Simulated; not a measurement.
# Sn2, ωPBEh: a self-consistent calculation at fixed positions

Program: an electronic-structure code (development build), plane waves with its own PAW datasets. The cell is a known structure type with other elements put in, at an estimated volume. It was generated, and needn't be a real material.

## Input

Lengths are in Å, energies in eV and positions fractional. Keys for the starting density, mixing and convergence are left out.

```yaml
crystal:
  lattice:
    - [4.128984, 0.0, 0.0]
    - [-2.064492, 3.57581, 0.0]
    - [0.0, -2.38387, 3.591315]
  atoms:
    - { symbol: Sn, position: [0.23362, 0.46724, 0.70086] }
    - { symbol: Sn, position: [0.76638, 0.53276, 0.29914] }
kpoints:
  mp_grid: { grid: [3, 4, 3], shift: [0, 0, 0] }
magnetization:
  spin_polarized: false
scf:
  occupations: { method: fermi_dirac }
hamiltonian:
  pseudopotentials: { kind: paw }
  xc: wpbeh
basis:
  ecutwfc: 420
```

## Result

The hybrid ran on the mesh above. Its free energy and density were then corrected to a 5×6×5 mesh, by adding the change that a PBE run showed between the two meshes.

- Free energy: -12049.9188 eV per cell, -6024.9594 eV per atom (its zero depends on the PAW datasets)
- Valence electrons: 28
- k-points at the start of the run: 19
- Spin: not polarised

Electrons near each atom are the smooth valence density's integral over a sphere (radii in Å: Sn 1.40). The spheres may overlap, only waves up to 11 Å⁻¹ are summed, and the values aren't ionic charges.

| Atom | Electrons |
|---|---|
| Sn 1 | 12.30 |
| Sn 2 | 12.30 |

Long-wave Fourier components of the smooth valence density, as its integral over the cell times exp(-iG·r), in electrons:

| h k l | d, Å | Re | Im |
|---|---|---|---|
| 0 0 1 | 3.591 | -5.68 | 0.00 |
| 0 1 -1 | 3.394 | 1.85 | 0.00 |
| 1 0 0 | 3.394 | 1.85 | 0.00 |
| 1 -1 0 | 3.394 | 1.85 | 0.00 |
| 0 1 0 | 2.979 | -15.8 | 0.00 |
| 1 0 -1 | 2.979 | -15.8 | 0.00 |
| 1 -1 1 | 2.979 | -15.8 | 0.00 |
| 0 1 -2 | 2.151 | 10.5 | 0.00 |
| 1 0 1 | 2.151 | 10.5 | 0.00 |
| 1 -1 -1 | 2.151 | 10.5 | 0.00 |
| 1 1 -1 | 2.064 | 10.8 | 0.00 |
| 1 -2 1 | 2.064 | 10.8 | 0.00 |
| 2 -1 0 | 2.064 | 10.8 | 0.00 |
| 1 0 -2 | 1.846 | 4.63 | 0.00 |

This state isn't known to be the ground state.
